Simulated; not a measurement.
# Li5Cr2Hg, r2SCAN: a self-consistent calculation at fixed positions

Program: an electronic-structure code (development build), plane waves with its own PAW datasets. The cell is a known structure type with other elements put in, at an estimated volume. It was generated, and needn't be a real material.

## Input

Lengths are in Å, energies in eV and positions fractional. Keys for the starting density, mixing and convergence are left out.

```yaml
crystal:
  lattice:
    - [4.488663, 0.0, 0.0]
    - [0.0, 4.048186, 0.0]
    - [0.174062, 0.0, 6.983205]
  atoms:
    - { symbol: Li, position: [0.479, 0.0, 0.363] }
    - { symbol: Cr, position: [0.502, 0.5, 0.207] }
    - { symbol: Cr, position: [0.495, 0.0, 0.688] }
    - { symbol: Hg, position: [0.341, 0.5, 0.872] }
    - { symbol: Li, position: [0.995, 0.0, 0.67] }
    - { symbol: Li, position: [0.001, 0.5, 0.221] }
    - { symbol: Li, position: [0.39, 0.5, 0.535] }
    - { symbol: Li, position: [0.553, 0.0, 0.026] }
kpoints:
  mp_grid: { grid: [4, 5, 3], shift: [0.5, 0.0, 0.5] }
magnetization:
  spin_polarized: false
scf:
  occupations: { method: fermi_dirac }
  lower_state_search: "off"
hamiltonian:
  pseudopotentials: { kind: paw }
  xc: r2scan
basis:
  ecutwfc: 500
```

## Result

- Free energy: -21606.5340 eV per cell, -2700.8168 eV per atom (its zero depends on the PAW datasets)
- Energy extrapolated to zero smearing: -21606.3703 eV per cell
- Valence electrons: 63
- k-points at the start of the run: 18
- Spin: not polarised

Electrons near each atom are the smooth valence density's integral over a sphere (radii in Å: Li 1.40, Cr 1.40, Hg 1.40). The spheres may overlap, only waves up to 11 Å⁻¹ are summed, and the values aren't ionic charges.

| Atom | Electrons |
|---|---|
| Li 1 | 3.37 |
| Cr 2 | 13.41 |
| Cr 3 | 13.49 |
| Hg 4 | 18.99 |
| Li 5 | 3.00 |
| Li 6 | 2.97 |
| Li 7 | 3.45 |
| Li 8 | 3.32 |

Long-wave Fourier components of the smooth valence density, as its integral over the cell times exp(-iG·r), in electrons:

| h k l | d, Å | Re | Im |
|---|---|---|---|
| 0 0 1 | 6.983 | 8.60 | 10.4 |
| 1 0 0 | 4.487 | -33.4 | -14.8 |
| 0 1 0 | 4.048 | -13.0 | 0.00 |
| 1 0 1 | 3.819 | 5.62 | -10.2 |
| 1 0 -1 | 3.733 | -13.3 | -2.31 |
| 0 1 1 | 3.502 | -15.1 | 10.8 |
| 0 1 -1 | 3.502 | -15.1 | -10.8 |
| 0 0 2 | 3.492 | -16.1 | -0.48 |
| 1 1 0 | 3.006 | 4.57 | 11.6 |
| 1 -1 0 | 3.006 | 4.57 | 11.6 |
| 1 0 2 | 2.790 | 18.6 | 1.85 |
| 1 1 1 | 2.778 | -0.03 | -0.61 |
| 1 -1 1 | 2.778 | -0.03 | -0.61 |
| 1 1 -1 | 2.744 | 14.1 | 13.4 |

This state isn't known to be the ground state.
